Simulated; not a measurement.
# Ba2H4, a composed functional: a self-consistent calculation at fixed positions

Program: an electronic-structure code (development build), plane waves with its own PAW datasets. The cell is a known structure type with other elements put in, at an estimated volume. It was generated, and needn't be a real material.

## Input

Lengths are in Å, energies in eV and positions fractional. Keys for the starting density, mixing and convergence are left out.

```yaml
crystal:
  lattice:
    - [3.538528, 2.168294, 0.0]
    - [3.538528, -2.168294, 0.0]
    - [1.833287, 0.0, -6.90164]
  atoms:
    - { symbol: Ba, position: [0.2004, 0.7996, 0.75] }
    - { symbol: Ba, position: [0.7996, 0.2004, 0.25] }
    - { symbol: H, position: [0.4433, 0.1507, 0.9546] }
    - { symbol: H, position: [0.8493, 0.5567, 0.5454] }
    - { symbol: H, position: [0.5567, 0.8493, 0.0454] }
    - { symbol: H, position: [0.1507, 0.4433, 0.4546] }
kpoints:
  mp_grid: { grid: [3, 3, 2], shift: [0, 0, 0] }
magnetization:
  spin_polarized: false
scf:
  occupations: { method: fermi_dirac }
hamiltonian:
  pseudopotentials: { kind: paw }
  xc:
    exchange: pbe
    correlation: pbe
    exx: { coeff: 0.206, omega: 0.134 }
basis:
  ecutwfc: 420
```

## Result

The hybrid ran on the mesh above. Its free energy and density were then corrected to a 5×5×3 mesh, by adding the change that a PBE run showed between the two meshes.

- Free energy: -11970.6241 eV per cell, -1995.1040 eV per atom (its zero depends on the PAW datasets)
- Valence electrons: 24
- k-points at the start of the run: 8
- Spin: not polarised

Electrons near each atom are the smooth valence density's integral over a sphere (radii in Å: Ba 1.40, H 0.66). The spheres may overlap, only waves up to 11 Å⁻¹ are summed, and the values aren't ionic charges.

| Atom | Electrons |
|---|---|
| Ba 1 | 7.38 |
| Ba 2 | 7.38 |
| H 3 | 0.62 |
| H 4 | 0.62 |
| H 5 | 0.62 |
| H 6 | 0.62 |

Long-wave Fourier components of the smooth valence density, as its integral over the cell times exp(-iG·r), in electrons:

| h k l | d, Å | Re | Im |
|---|---|---|---|
| 0 1 0 | 3.663 | 2.07 | 0.00 |
| 1 0 0 | 3.663 | 2.07 | 0.00 |
| 0 0 2 | 3.451 | -5.96 | 0.00 |
| 0 1 1 | 3.437 | -5.64 | 0.00 |
| 1 0 1 | 3.437 | 5.64 | 0.00 |
| 1 1 0 | 3.420 | 5.82 | 0.00 |
| 0 1 -1 | 3.065 | 8.53 | 0.00 |
| 1 0 -1 | 3.065 | -8.53 | 0.00 |
| 1 1 2 | 2.817 | -9.05 | 0.00 |
| 0 1 2 | 2.704 | -1.24 | 0.00 |
| 1 0 2 | 2.704 | -1.24 | 0.00 |
| 0 1 -2 | 2.355 | -2.50 | 0.00 |
| 1 0 -2 | 2.355 | -2.50 | 0.00 |
| 1 -1 0 | 2.168 | -2.56 | 0.00 |

This state isn't known to be the ground state.
